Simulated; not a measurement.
# Sb2S, r2SCAN: a self-consistent calculation at fixed positions

Program: an electronic-structure code (development build), plane waves with its own PAW datasets. The cell is a known structure type with other elements put in, at an estimated volume. It was generated, and needn't be a real material.

## Input

Lengths are in Å, energies in eV and positions fractional. Keys for the starting density, mixing and convergence are left out.

```yaml
crystal:
  lattice:
    - [0.0, 3.842967, 3.842967]
    - [3.842967, 0.0, 3.842967]
    - [3.842967, 3.842967, 0.0]
  atoms:
    - { symbol: Sb, position: [0.25, 0.25, 0.25] }
    - { symbol: Sb, position: [0.75, 0.75, 0.75] }
    - { symbol: S, position: [0.0, 0.0, 0.0] }
kpoints:
  mp_grid: { grid: [4, 4, 4], shift: [0.0, 0.0, 0.0] }
magnetization:
  spin_polarized: false
scf:
  occupations: { method: fermi_dirac }
  lower_state_search: "off"
hamiltonian:
  pseudopotentials: { kind: paw }
  xc: r2scan
basis:
  ecutwfc: 500
```

## Result

- Free energy: -13900.8235 eV per cell, -4633.6078 eV per atom (its zero depends on the PAW datasets)
- Energy extrapolated to zero smearing: -13900.7445 eV per cell
- Valence electrons: 36
- k-points at the start of the run: 8
- Spin: not polarised

Electrons near each atom are the smooth valence density's integral over a sphere (radii in Å: Sb 1.40, S 1.32). The spheres may overlap, only waves up to 11 Å⁻¹ are summed, and the values aren't ionic charges.

| Atom | Electrons |
|---|---|
| Sb 1 | 12.71 |
| Sb 2 | 12.71 |
| S 3 | 4.90 |

Long-wave Fourier components of the smooth valence density, as its integral over the cell times exp(-iG·r), in electrons:

| h k l | d, Å | Re | Im |
|---|---|---|---|
| 0 1 0 | 4.438 | 4.11 | 0.00 |
| 1 0 0 | 4.438 | 4.11 | 0.00 |
| 0 0 1 | 4.438 | 4.11 | 0.00 |
| 1 1 1 | 4.438 | 4.11 | 0.00 |
| 1 1 0 | 3.843 | -17.3 | 0.00 |
| 0 1 1 | 3.843 | -17.3 | 0.00 |
| 1 0 1 | 3.843 | -17.3 | 0.00 |
| 1 -1 0 | 2.717 | 18.2 | 0.00 |
| 0 1 -1 | 2.717 | 18.2 | 0.00 |
| 1 0 -1 | 2.717 | 18.2 | 0.00 |
| 1 2 1 | 2.717 | 18.2 | 0.00 |
| 2 1 1 | 2.717 | 18.2 | 0.00 |
| 1 1 2 | 2.717 | 18.2 | 0.00 |
| 0 2 1 | 2.317 | 1.29 | 0.00 |

This state isn't known to be the ground state.
